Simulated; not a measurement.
# Sb4V2O10, BLYP: a self-consistent calculation at fixed positions

Program: an electronic-structure code (development build), plane waves with its own PAW datasets. The cell is strained, with displaced atoms. It was generated, and needn't be a real material.

## Input

Lengths are in Å, energies in eV and positions fractional. Keys for the starting density, mixing and convergence are left out.

```yaml
crystal:
  lattice:
    - [9.38606416, 2.44902133, -0.0049263]
    - [9.38198624, -2.43371427, 7.43e-05]
    - [0.51655816, 0.00613587, -5.57844539]
  atoms:
    - { symbol: Sb, position: [0.87641262, 0.43487187, 0.87509848] }
    - { symbol: Sb, position: [0.57354935, 0.11284215, 0.65120135] }
    - { symbol: Sb, position: [0.10832391, 0.56270398, 0.16450745] }
    - { symbol: Sb, position: [0.45583129, 0.87045008, 0.34332213] }
    - { symbol: V, position: [0.35481371, 0.64864934, 0.74863536] }
    - { symbol: V, position: [0.63163937, 0.36613009, 0.2474325] }
    - { symbol: O, position: [0.04423434, 0.95411277, 0.75593414] }
    - { symbol: O, position: [0.98588543, 0.01785431, 0.24908965] }
    - { symbol: O, position: [0.57590376, 0.56481477, 0.96748136] }
    - { symbol: O, position: [0.44422405, 0.41196776, 0.52451973] }
    - { symbol: O, position: [0.42203217, 0.4300542, 0.04008928] }
    - { symbol: O, position: [0.57201676, 0.57372046, 0.46490513] }
    - { symbol: O, position: [0.60152135, 0.82047588, 0.65757733] }
    - { symbol: O, position: [0.21179253, 0.38367969, 0.85706556] }
    - { symbol: O, position: [0.40196627, 0.18546918, 0.34946109] }
    - { symbol: O, position: [0.78290186, 0.62602828, 0.16446209] }
kpoints:
  mp_grid: { grid: [4, 4, 3], shift: [0.0, 0.5, 0.0] }
magnetization:
  spin_polarized: false
scf:
  occupations: { method: fermi_dirac, width: 0.0312 }
  lower_state_search: "off"
hamiltonian:
  pseudopotentials: { kind: paw }
  xc: blyp
basis:
  ecutwfc: 420
```

## Result

- Free energy: -37537.8108 eV per cell, -2346.1132 eV per atom (its zero depends on the PAW datasets)
- Energy extrapolated to zero smearing: -37537.8083 eV per cell
- Valence electrons: 146
- k-points at the start of the run: 24
- Spin: not polarised

Electrons near each atom are the smooth valence density's integral over a sphere (radii in Å: Sb 1.40, V 1.40, O 0.95). The spheres may overlap, only waves up to 11 Å⁻¹ are summed, and the values aren't ionic charges.

| Atom | Electrons |
|---|---|
| Sb 1 | 13.15 |
| Sb 2 | 13.17 |
| Sb 3 | 13.12 |
| Sb 4 | 13.45 |
| V 5 | 13.79 |
| V 6 | 13.04 |
| O 7 | 5.85 |
| O 8 | 5.58 |
| O 9 | 5.77 |
| O 10 | 5.74 |
| O 11 | 5.69 |
| O 12 | 5.71 |
| O 13 | 5.60 |
| O 14 | 5.68 |
| O 15 | 5.67 |
| O 16 | 5.81 |

Long-wave Fourier components of the smooth valence density, as its integral over the cell times exp(-iG·r), in electrons:

| h k l | d, Å | Re | Im |
|---|---|---|---|
| 1 1 0 | 9.344 | 6.90 | 0.22 |
| 0 0 1 | 5.578 | 1.23 | -3.05 |
| 1 1 1 | 4.997 | -0.72 | -0.41 |
| 1 0 0 | 4.726 | -32.8 | 1.73 |
| 0 1 0 | 4.723 | -29.6 | 1.80 |
| 2 2 0 | 4.672 | 6.76 | -1.28 |
| 1 1 -1 | 4.606 | 1.04 | -4.72 |
| 2 1 0 | 3.846 | 13.7 | -1.33 |
| 1 2 0 | 3.840 | 12.2 | 0.82 |
| 2 2 1 | 3.757 | 0.77 | -1.05 |
| 1 0 1 | 3.652 | 28.4 | -0.23 |
| 0 1 1 | 3.643 | -26.7 | 2.08 |
| 0 1 -1 | 3.567 | -24.9 | -4.05 |
| 1 0 -1 | 3.562 | 23.1 | -0.13 |

This state isn't known to be the ground state.
